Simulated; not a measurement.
# Dy4In2Ge4, PBE: a self-consistent calculation at fixed positions

Program: an electronic-structure code (development build), plane waves with its own PAW datasets. The cell is strained, with displaced atoms. It was generated, and needn't be a real material.

## Input

Lengths are in Å, energies in eV and positions fractional. Keys for the starting density, mixing and convergence are left out.

```yaml
crystal:
  lattice:
    - [7.257837, 0.017923, 0.038688]
    - [0.017923, 7.398237, 0.081544]
    - [0.022109, 0.046599, 4.153729]
  atoms:
    - { symbol: Dy, position: [0.176844, 0.67813, 0.451216] }
    - { symbol: Dy, position: [0.333251, 0.183487, 0.509717] }
    - { symbol: Dy, position: [0.801241, 0.31038, 0.556789] }
    - { symbol: Dy, position: [0.676893, 0.805309, 0.515638] }
    - { symbol: In, position: [0.991866, 0.995403, 0.958221] }
    - { symbol: In, position: [0.502423, 0.492479, 0.025894] }
    - { symbol: Ge, position: [0.366923, 0.859456, 0.984077] }
    - { symbol: Ge, position: [0.118625, 0.376664, 0.972385] }
    - { symbol: Ge, position: [0.63478, 0.103035, 0.943216] }
    - { symbol: Ge, position: [0.882994, 0.615358, 0.017608] }
kpoints:
  mp_grid: { grid: [3, 3, 4], shift: [0.5, 0.0, 0.5] }
magnetization:
  spin_polarized: false
scf:
  occupations: { method: fermi_dirac }
  lower_state_search: "off"
hamiltonian:
  pseudopotentials: { kind: paw }
  xc: pbe
basis:
  ecutwfc: 420
```

## Result

- Free energy: -70788.7085 eV per cell, -7078.8709 eV per atom (its zero depends on the PAW datasets)
- Energy extrapolated to zero smearing: -70787.1837 eV per cell
- Valence electrons: 162
- k-points at the start of the run: 18
- Spin: not polarised

Electrons near each atom are the smooth valence density's integral over a sphere (radii in Å: Dy 1.40, In 1.40, Ge 1.40). The spheres may overlap, only waves up to 11 Å⁻¹ are summed, and the values aren't ionic charges.

| Atom | Electrons |
|---|---|
| Dy 1 | 18.00 |
| Dy 2 | 17.91 |
| Dy 3 | 18.04 |
| Dy 4 | 17.95 |
| In 5 | 11.48 |
| In 6 | 11.50 |
| Ge 7 | 13.08 |
| Ge 8 | 13.09 |
| Ge 9 | 13.21 |
| Ge 10 | 13.12 |

Long-wave Fourier components of the smooth valence density, as its integral over the cell times exp(-iG·r), in electrons:

| h k l | d, Å | Re | Im |
|---|---|---|---|
| 0 1 0 | 7.397 | -1.50 | 1.48 |
| 1 0 0 | 7.258 | -1.46 | 2.27 |
| 1 1 0 | 5.193 | -12.5 | 3.12 |
| 1 -1 0 | 5.168 | -16.9 | 0.09 |
| 0 0 1 | 4.153 | 3.29 | 9.95 |
| 0 2 0 | 3.698 | -20.1 | -1.23 |
| 0 1 1 | 3.656 | 10.9 | 9.39 |
| 2 0 0 | 3.629 | -18.9 | -1.15 |
| 1 0 1 | 3.621 | -4.43 | -1.16 |
| 1 0 -1 | 3.588 | 14.0 | -0.29 |
| 0 1 -1 | 3.587 | -12.1 | -6.24 |
| 1 2 0 | 3.301 | -3.14 | 0.39 |
| 1 -2 0 | 3.289 | 8.86 | 2.71 |
| 1 1 1 | 3.280 | 9.36 | -2.93 |

This state isn't known to be the ground state.
